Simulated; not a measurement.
# LuGe, BLYP: a self-consistent calculation at fixed positions

Program: an electronic-structure code (development build), plane waves with its own PAW datasets. The system is an isolated atom, molecule or cluster in a periodic box.

## Input

Lengths are in Å, energies in eV and positions fractional. Keys for the starting density, mixing and convergence are left out.

```yaml
crystal:
  lattice:
    - [12.233666, 0.0, 0.0]
    - [0.0, 9.786263, 0.0]
    - [0.0, 0.0, 11.738771]
  atoms:
    - { symbol: Lu, position: [0.208377, 0.320906, 0.355289] }
    - { symbol: Ge, position: [0.487087, 0.353938, 0.49927] }
kpoints:
  mp_grid: { grid: [1, 1, 1], shift: [0.0, 0.0, 0.0] }
magnetization:
  spin_polarized: false
scf:
  occupations: { method: methfessel_paxton, width: 0.2022 }
  lower_state_search: "off"
hamiltonian:
  pseudopotentials: { kind: paw }
  xc: blyp
basis:
  ecutwfc: 420
```

## Result

- Free energy: -19055.5967 eV per cell, -9527.7983 eV per atom (its zero depends on the PAW datasets)
- Energy extrapolated to zero smearing: -19055.5614 eV per cell
- Valence electrons: 39
- k-points at the start of the run: 1
- Spin: not polarised

Electrons near each atom are the smooth valence density's integral over a sphere (radii in Å: Lu 1.40, Ge 1.40). The spheres may overlap, only waves up to 11 Å⁻¹ are summed, and the values aren't ionic charges.

| Atom | Electrons |
|---|---|
| Lu 1 | 22.58 |
| Ge 2 | 12.37 |

Long-wave Fourier components of the smooth valence density, as its integral over the cell times exp(-iG·r), in electrons:

| h k l | d, Å | Re | Im |
|---|---|---|---|
| 1 0 0 | 12.234 | -7.53 | -24.3 |
| 0 0 1 | 11.739 | -28.4 | -18.9 |
| 0 1 0 | 9.786 | -18.4 | -32.0 |
| 1 0 1 | 8.470 | -8.18 | 10.3 |
| 1 0 -1 | 8.470 | 27.3 | 19.5 |
| 1 1 0 | 7.642 | -15.5 | 15.3 |
| 1 -1 0 | 7.642 | 26.2 | 5.15 |
| 0 1 1 | 7.517 | -2.31 | 30.9 |
| 0 1 -1 | 7.517 | 30.4 | 15.3 |
| 1 1 1 | 6.404 | 9.92 | 4.03 |
| 1 1 -1 | 6.404 | 3.29 | -30.5 |
| 1 -1 1 | 6.404 | -7.60 | -12.9 |
| 1 -1 -1 | 6.404 | -30.3 | 14.0 |
| 2 0 0 | 6.117 | -6.82 | -8.91 |

This state isn't known to be the ground state.
